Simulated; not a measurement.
# Ge4N4O2, a composed functional: a self-consistent calculation at fixed positions

Program: an electronic-structure code (development build), plane waves with its own PAW datasets. The cell is a known structure type with other elements put in, at an estimated volume, with no exact symmetry. It was generated, and needn't be a real material.

## Input

Lengths are in Å, energies in eV and positions fractional. Keys for the starting density, mixing and convergence are left out.

```yaml
crystal:
  lattice:
    - [4.68509658, 2.92299737, -0.11396655]
    - [4.65945576, -2.88146602, -0.01299534]
    - [0.06956538, 0.08961258, -5.32843844]
  atoms:
    - { symbol: Ge, position: [0.353199, 0.016669, 0.703045] }
    - { symbol: Ge, position: [0.678133, 0.000949, 0.183399] }
    - { symbol: Ge, position: [0.968511, 0.68808, 0.670375] }
    - { symbol: Ge, position: [0.01164, 0.316685, 0.132494] }
    - { symbol: "N", position: [0.329596, 0.041714, 0.328123] }
    - { symbol: "N", position: [0.675055, 0.947033, 0.856969] }
    - { symbol: "N", position: [0.897919, 0.656836, 0.311092] }
    - { symbol: "N", position: [0.046006, 0.345997, 0.862023] }
    - { symbol: O, position: [0.257496, 0.696351, 0.769686] }
    - { symbol: O, position: [0.719791, 0.236275, 0.26491] }
kpoints:
  mp_grid: { grid: [4, 4, 4], shift: [0.0, 0.0, 0.5] }
magnetization:
  spin_polarized: false
scf:
  occupations: { method: fermi_dirac }
  lower_state_search: "off"
hamiltonian:
  pseudopotentials: { kind: paw }
  xc: { exchange: r2scan, correlation: pbe }
basis:
  ecutwfc: 500
```

## Result

- Free energy: -19880.8751 eV per cell, -1988.0875 eV per atom (its zero depends on the PAW datasets)
- Energy extrapolated to zero smearing: -19880.8751 eV per cell
- Valence electrons: 88
- k-points at the start of the run: 32
- Spin: not polarised

Electrons near each atom are the smooth valence density's integral over a sphere (radii in Å: Ge 1.40, N 1.02, O 0.95). The spheres may overlap, only waves up to 11 Å⁻¹ are summed, and the values aren't ionic charges.

| Atom | Electrons |
|---|---|
| Ge 1 | 13.29 |
| Ge 2 | 15.64 |
| Ge 3 | 13.99 |
| Ge 4 | 14.76 |
| N 5 | 4.84 |
| N 6 | 5.19 |
| N 7 | 4.98 |
| N 8 | 5.50 |
| O 9 | 5.73 |
| O 10 | 6.08 |

Long-wave Fourier components of the smooth valence density, as the integral over the cell of the density times exp(-iG·r), in electrons:

| h k l | d, Å | Re | Im |
|---|---|---|---|
| 0 0 1 | 5.325 | 5.71 | 0.77 |
| 1 0 0 | 4.947 | 13.2 | 3.97 |
| 0 1 0 | 4.911 | 16.1 | -1.06 |
| 1 1 0 | 4.671 | -27.7 | 3.05 |
| 1 0 1 | 3.704 | 24.5 | 6.30 |
| 0 1 -1 | 3.637 | 20.2 | -9.60 |
| 0 1 1 | 3.583 | -20.3 | -13.8 |
| 1 1 1 | 3.558 | -1.41 | -6.05 |
| 1 0 -1 | 3.549 | -17.7 | 5.38 |
| 1 1 -1 | 3.466 | -1.17 | -0.36 |
| 1 -1 0 | 2.901 | -24.6 | 1.28 |
| 2 1 0 | 2.753 | -27.5 | -1.98 |
| 1 2 0 | 2.734 | -27.4 | 1.21 |
| 0 0 2 | 2.662 | -32.5 | -14.8 |

This state isn't known to be the ground state.
